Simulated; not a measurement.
# Sr4Ag4As4, PBE: a self-consistent calculation at fixed positions

Program: an electronic-structure code (development build), plane waves with its own PAW datasets. The cell is strained, with displaced atoms. It was generated, and needn't be a real material.

## Input

Lengths are in Å, energies in eV and positions fractional. Keys for the starting density, mixing and convergence are left out.

```yaml
crystal:
  lattice:
    - [6.659116, 3.827887, -0.020534]
    - [-2.215959, 3.821398, -0.00052]
    - [-0.018319, -0.011676, 8.117801]
  atoms:
    - { symbol: Sr, position: [0.0029, 0.023025, 0.00542] }
    - { symbol: Sr, position: [0.51422, 0.485539, 0.008717] }
    - { symbol: Sr, position: [0.994946, 0.997771, 0.497376] }
    - { symbol: Sr, position: [0.492937, 0.468933, 0.53331] }
    - { symbol: Ag, position: [0.167014, 0.496431, 0.749124] }
    - { symbol: Ag, position: [0.664679, 0.016239, 0.75205] }
    - { symbol: Ag, position: [0.336339, 0.98552, 0.248072] }
    - { symbol: Ag, position: [0.834676, 0.483243, 0.243608] }
    - { symbol: As, position: [0.179635, 0.499341, 0.263031] }
    - { symbol: As, position: [0.656772, 0.994313, 0.244112] }
    - { symbol: As, position: [0.333694, 0.976757, 0.753119] }
    - { symbol: As, position: [0.837401, 0.50011, 0.755371] }
kpoints:
  mp_grid: { grid: [3, 4, 3], shift: [0.5, 0.5, 0.5] }
magnetization:
  spin_polarized: false
scf:
  occupations: { method: fermi_dirac }
  lower_state_search: "off"
hamiltonian:
  pseudopotentials: { kind: paw }
  xc: pbe
basis:
  ecutwfc: 420
```

## Result

- Free energy: -63972.2680 eV per cell, -5331.0223 eV per atom (its zero depends on the PAW datasets)
- Energy extrapolated to zero smearing: -63972.2665 eV per cell
- Valence electrons: 176
- k-points at the start of the run: 18
- Spin: not polarised

Electrons near each atom are the smooth valence density's integral over a sphere (radii in Å: Sr 1.40, Ag 1.40, As 1.40). The spheres may overlap, only waves up to 11 Å⁻¹ are summed, and the values aren't ionic charges.

| Atom | Electrons |
|---|---|
| Sr 1 | 8.08 |
| Sr 2 | 8.11 |
| Sr 3 | 8.07 |
| Sr 4 | 8.11 |
| Ag 5 | 18.28 |
| Ag 6 | 18.27 |
| Ag 7 | 18.31 |
| Ag 8 | 18.22 |
| As 9 | 14.23 |
| As 10 | 14.25 |
| As 11 | 14.27 |
| As 12 | 14.25 |

Long-wave Fourier components of the smooth valence density, as the integral over the cell of the density times exp(-iG·r), in electrons:

| h k l | d, Å | Re | Im |
|---|---|---|---|
| 0 0 1 | 8.118 | 1.36 | 0.93 |
| 1 0 0 | 7.681 | -1.83 | -0.70 |
| 1 0 -1 | 5.594 | -0.28 | 2.55 |
| 1 0 1 | 5.564 | -1.11 | 3.17 |
| 0 1 0 | 4.417 | -0.14 | -2.73 |
| 0 0 2 | 4.059 | -83.1 | -2.49 |
| 0 1 -1 | 3.881 | 0.34 | 1.08 |
| 0 1 1 | 3.880 | 1.28 | -1.81 |
| 2 0 0 | 3.840 | -27.7 | 0.63 |
| 1 -1 0 | 3.836 | -34.0 | 1.36 |
| 1 1 0 | 3.823 | -24.9 | -0.75 |
| 1 0 -2 | 3.597 | -0.20 | -2.26 |
| 1 0 2 | 3.581 | 4.32 | 4.68 |
| 2 0 -1 | 3.479 | -10.4 | -1.49 |

This state isn't known to be the ground state.
